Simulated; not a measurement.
# Ge8Pr4Li4, a composed functional: a self-consistent calculation at fixed positions

Program: an electronic-structure code (development build), plane waves with its own PAW datasets. The cell is disordered. It was generated, and needn't be a real material.

## Input

Lengths are in Å, energies in eV and positions fractional. Keys for the starting density, mixing and convergence are left out.

```yaml
crystal:
  lattice:
    - [7.703666, -0.929391, -0.849687]
    - [-0.954594, 8.247862, -0.275633]
    - [0.71802, -0.318402, 5.853887]
  atoms:
    - { symbol: Ge, position: [0.78006, 0.922595, 0.044778] }
    - { symbol: Ge, position: [0.46308, 0.577561, 0.523532] }
    - { symbol: Ge, position: [0.60996, 0.863012, 0.43686] }
    - { symbol: Ge, position: [0.777707, 0.633162, 0.414883] }
    - { symbol: Ge, position: [0.351904, 0.268039, 0.524091] }
    - { symbol: Ge, position: [0.956207, 0.583833, 0.741966] }
    - { symbol: Ge, position: [0.24839, 0.530065, 0.843269] }
    - { symbol: Ge, position: [0.292871, 0.79306, 0.687064] }
    - { symbol: Pr, position: [0.842572, 0.167027, 0.681149] }
    - { symbol: Pr, position: [0.66232, 0.274556, 0.212725] }
    - { symbol: Pr, position: [0.113484, 0.273689, 0.142933] }
    - { symbol: Pr, position: [0.082018, 0.917191, 0.366006] }
    - { symbol: Li, position: [0.240995, 0.632234, 0.268423] }
    - { symbol: Li, position: [0.442071, 0.871878, 0.076034] }
    - { symbol: Li, position: [0.44786, 0.092958, 0.795248] }
    - { symbol: Li, position: [0.541665, 0.44378, 0.849867] }
kpoints:
  mp_grid: { grid: [3, 3, 3], shift: [0.5, 0.0, 0.5] }
magnetization:
  spin_polarized: false
scf:
  occupations: { method: cold, width: 0.1056 }
  lower_state_search: "off"
hamiltonian:
  pseudopotentials: { kind: paw }
  xc:
    exchange: { pbe: { weight: 1.0, kappa: 0.855, mu: 0.1642 } }
    correlation: pbe
basis:
  ecutwfc: 420
```

## Result

- Free energy: -62462.2547 eV per cell, -3903.8909 eV per atom (its zero depends on the PAW datasets)
- Energy extrapolated to zero smearing: -62462.1998 eV per cell
- Valence electrons: 176
- k-points at the start of the run: 14
- Spin: not polarised

Electrons near each atom are the smooth valence density's integral over a sphere (radii in Å: Ge 1.40, Pr 1.40, Li 1.40). The spheres may overlap, only waves up to 11 Å⁻¹ are summed, and the values aren't ionic charges.

| Atom | Electrons |
|---|---|
| Ge 1 | 12.76 |
| Ge 2 | 13.25 |
| Ge 3 | 12.99 |
| Ge 4 | 13.00 |
| Ge 5 | 12.92 |
| Ge 6 | 12.77 |
| Ge 7 | 13.13 |
| Ge 8 | 13.05 |
| Pr 9 | 10.46 |
| Pr 10 | 10.46 |
| Pr 11 | 10.44 |
| Pr 12 | 10.48 |
| Li 13 | 2.94 |
| Li 14 | 2.87 |
| Li 15 | 2.85 |
| Li 16 | 2.84 |

Long-wave Fourier components of the smooth valence density, as its integral over the cell times exp(-iG·r), in electrons:

| h k l | d, Å | Re | Im |
|---|---|---|---|
| 0 1 0 | 8.049 | -10.6 | 15.6 |
| 1 0 0 | 7.600 | -5.74 | 0.69 |
| 1 -1 0 | 6.285 | 6.45 | 19.4 |
| 0 0 1 | 5.877 | -31.7 | 8.19 |
| 1 1 0 | 4.989 | -1.15 | 14.4 |
| 0 1 -1 | 4.987 | 15.8 | 4.32 |
| 1 0 -1 | 4.659 | -1.55 | -0.83 |
| 1 0 1 | 4.639 | 41.0 | 4.07 |
| 0 1 1 | 4.537 | -1.40 | -32.9 |
| 1 -1 1 | 4.459 | -21.1 | -9.36 |
| 1 -1 -1 | 4.144 | -8.52 | 38.5 |
| 0 2 0 | 4.025 | -7.51 | -1.60 |
| 1 -2 0 | 3.947 | 3.01 | 16.4 |
| 1 1 -1 | 3.930 | 8.52 | 8.96 |

This state isn't known to be the ground state.
